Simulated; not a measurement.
# BaTiO3, PBE: a self-consistent calculation at fixed positions

Program: an electronic-structure code (development build), plane waves with its own PAW datasets. The cell is a known structure type with other elements put in, at an estimated volume. It was generated, and needn't be a real material.

## Input

Lengths are in Å, energies in eV and positions fractional. Keys for the starting density, mixing and convergence are left out.

```yaml
crystal:
  lattice:
    - [3.96007005, 0.0, 0.0]
    - [0.0, 3.96007005, 0.0]
    - [0.0, 0.0, 3.96007005]
  atoms:
    - { symbol: Ba, position: [0.5, 0.5, 0.5] }
    - { symbol: Ti, position: [0.0, 0.0, 0.0] }
    - { symbol: O, position: [0.0, 0.0, 0.5] }
    - { symbol: O, position: [0.5, 0.0, 0.0] }
    - { symbol: O, position: [0.0, 0.5, 0.0] }
kpoints:
  mp_grid: { grid: [5, 5, 5], shift: [0.0, 0.0, 0.0] }
magnetization:
  spin_polarized: false
scf:
  occupations: { method: fermi_dirac }
  lower_state_search: "off"
hamiltonian:
  pseudopotentials: { kind: paw }
  xc: pbe
basis:
  ecutwfc: 420
```

## Result

- Free energy: -10159.4947 eV per cell, -2031.8989 eV per atom (its zero depends on the PAW datasets)
- Energy extrapolated to zero smearing: -10159.4946 eV per cell
- Valence electrons: 40
- k-points at the start of the run: 10
- Spin: not polarised

Electrons near each atom are the smooth valence density's integral over a sphere (radii in Å: Ba 1.40, Ti 1.40, O 0.95). The spheres may overlap, only waves up to 11 Å⁻¹ are summed, and the values aren't ionic charges.

| Atom | Electrons |
|---|---|
| Ba 1 | 7.47 |
| Ti 2 | 11.86 |
| O 3 | 5.73 |
| O 4 | 5.73 |
| O 5 | 5.73 |

Long-wave Fourier components of the smooth valence density, as its integral over the cell times exp(-iG·r), in electrons:

| h k l | d, Å | Re | Im |
|---|---|---|---|
| 0 0 1 | 3.960 | 8.51 | 0.00 |
| 0 1 0 | 3.960 | 8.51 | 0.00 |
| 1 0 0 | 3.960 | 8.51 | 0.00 |
| 0 1 1 | 2.800 | 5.45 | 0.00 |
| 0 1 -1 | 2.800 | 5.45 | 0.00 |
| 1 0 1 | 2.800 | 5.45 | 0.00 |
| 1 0 -1 | 2.800 | 5.45 | 0.00 |
| 1 1 0 | 2.800 | 5.45 | 0.00 |
| 1 -1 0 | 2.800 | 5.45 | 0.00 |
| 1 1 1 | 2.286 | -6.92 | 0.00 |
| 1 1 -1 | 2.286 | -6.92 | 0.00 |
| 1 -1 1 | 2.286 | -6.92 | 0.00 |
| 1 -1 -1 | 2.286 | -6.92 | 0.00 |
| 0 0 2 | 1.980 | 14.6 | 0.00 |

This state isn't known to be the ground state.
